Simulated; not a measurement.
# Ge2W2Zr, r2SCAN: a self-consistent calculation at fixed positions

Program: an electronic-structure code (development build), plane waves with its own PAW datasets. The cell is a known structure type with other elements put in, at an estimated volume. It was generated, and needn't be a real material.

## Input

Lengths are in Å, energies in eV and positions fractional. Keys for the starting density, mixing and convergence are left out.

```yaml
crystal:
  lattice:
    - [0.0, 4.02492934, 0.0]
    - [4.02492934, 0.0, 0.0]
    - [2.01246467, 2.01246467, -5.42845775]
  atoms:
    - { symbol: Ge, position: [0.384, 0.384, 0.232], spin: 0.0 }
    - { symbol: Ge, position: [0.616, 0.616, 0.768], spin: 0.0 }
    - { symbol: W, position: [0.75, 0.25, 0.5], spin: 1.0 }
    - { symbol: W, position: [0.25, 0.75, 0.5], spin: -1.0 }
    - { symbol: Zr, position: [0.0, 0.0, 0.0], spin: 0.0 }
kpoints:
  mp_grid: { grid: [5, 5, 4], shift: [0.0, 0.0, 0.5] }
magnetization:
  spin_polarized: true
scf:
  occupations: { method: cold, width: 0.0199 }
hamiltonian:
  pseudopotentials: { kind: paw }
  xc: r2scan
basis:
  ecutwfc: 500
```

## Result

- Free energy: -33594.9323 eV per cell, -6718.9865 eV per atom (its zero depends on the PAW datasets)
- Energy extrapolated to zero smearing: -33594.9323 eV per cell
- Valence electrons: 68
- k-points at the start of the run: 30
- Spin: collinear
- Total spin moment of the cell: about -0.1 μB

Electrons near each atom are the smooth valence density's integral over a sphere (radii in Å: Ge 1.40, W 1.40, Zr 1.40). The spheres may overlap, only waves up to 11 Å⁻¹ are summed, and the values aren't ionic charges. The spin moments are the program's own, from other spheres that don't overlap.

| Atom | Electrons | Spin moment, μB |
|---|---|---|
| Ge 1 | 13.66 | 0.00 |
| Ge 2 | 13.66 | 0.00 |
| W 3 | 12.73 | 0.29 |
| W 4 | 12.73 | -0.36 |
| Zr 5 | 9.82 | -0.01 |

Long-wave Fourier components of the smooth valence density, as its integral over the cell times exp(-iG·r), in electrons:

| h k l | d, Å | Re | Im |
|---|---|---|---|
| 0 0 1 | 5.428 | -10.6 | 0.00 |
| 0 1 0 | 3.774 | -8.86 | 0.00 |
| 0 1 1 | 3.774 | -8.86 | 0.00 |
| 1 0 0 | 3.774 | -8.86 | 0.00 |
| 1 0 1 | 3.774 | -8.86 | 0.00 |
| 1 1 1 | 2.846 | 10.5 | 0.00 |
| 1 -1 0 | 2.846 | 10.5 | 0.00 |
| 0 0 2 | 2.714 | 0.20 | 0.00 |
| 0 1 2 | 2.691 | 15.6 | 0.00 |
| 0 1 -1 | 2.691 | 15.6 | 0.00 |
| 1 0 2 | 2.691 | 15.6 | 0.00 |
| 1 0 -1 | 2.691 | 15.6 | 0.00 |
| 1 1 0 | 2.521 | 18.2 | 0.00 |
| 1 1 2 | 2.521 | 18.2 | 0.00 |

This state isn't known to be the ground state.
